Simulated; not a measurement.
# CdSe, r2SCAN: a self-consistent calculation at fixed positions

Program: an electronic-structure code (development build), plane waves with its own PAW datasets. The cell is a known structure type with other elements put in, at an estimated volume. It was generated, and needn't be a real material.

## Input

Lengths are in Å, energies in eV and positions fractional. Keys for the starting density, mixing and convergence are left out.

```yaml
crystal:
  lattice:
    - [0.0, 3.001226, 3.001226]
    - [3.001226, 0.0, 3.001226]
    - [3.001226, 3.001226, 0.0]
  atoms:
    - { symbol: Cd, position: [0.0, 0.0, 0.0] }
    - { symbol: Se, position: [0.25, 0.25, 0.25] }
kpoints:
  mp_grid: { grid: [5, 5, 5], shift: [0.0, 0.0, 0.0] }
magnetization:
  spin_polarized: false
scf:
  occupations: { method: fermi_dirac }
  lower_state_search: "off"
hamiltonian:
  pseudopotentials: { kind: paw }
  xc: r2scan
basis:
  ecutwfc: 500
```

## Result

- Free energy: -13747.7837 eV per cell, -6873.8919 eV per atom (its zero depends on the PAW datasets)
- Energy extrapolated to zero smearing: -13747.7837 eV per cell
- Valence electrons: 36
- k-points at the start of the run: 10
- Spin: not polarised

Electrons near each atom are the smooth valence density's integral over a sphere (radii in Å: Cd 1.40, Se 1.40). The spheres may overlap, only waves up to 11 Å⁻¹ are summed, and the values aren't ionic charges.

| Atom | Electrons |
|---|---|
| Cd 1 | 18.81 |
| Se 2 | 15.20 |

Long-wave Fourier components of the smooth valence density, as its integral over the cell times exp(-iG·r), in electrons:

| h k l | d, Å | Re | Im |
|---|---|---|---|
| 0 1 0 | 3.466 | 14.6 | -11.9 |
| 1 0 0 | 3.466 | 14.6 | -11.9 |
| 0 0 1 | 3.466 | 14.6 | -11.9 |
| 1 1 1 | 3.466 | 14.6 | 11.9 |
| 0 1 1 | 3.001 | 2.55 | 0.00 |
| 1 0 1 | 3.001 | 2.55 | 0.00 |
| 1 1 0 | 3.001 | 2.55 | 0.00 |
| 1 -1 0 | 2.122 | 18.2 | 0.00 |
| 0 1 -1 | 2.122 | 18.2 | 0.00 |
| 1 0 -1 | 2.122 | 18.2 | 0.00 |
| 1 2 1 | 2.122 | 18.2 | 0.00 |
| 2 1 1 | 2.122 | 18.2 | 0.00 |
| 1 1 2 | 2.122 | 18.2 | 0.00 |
| 0 1 2 | 1.810 | 8.10 | 6.95 |

This state isn't known to be the ground state.
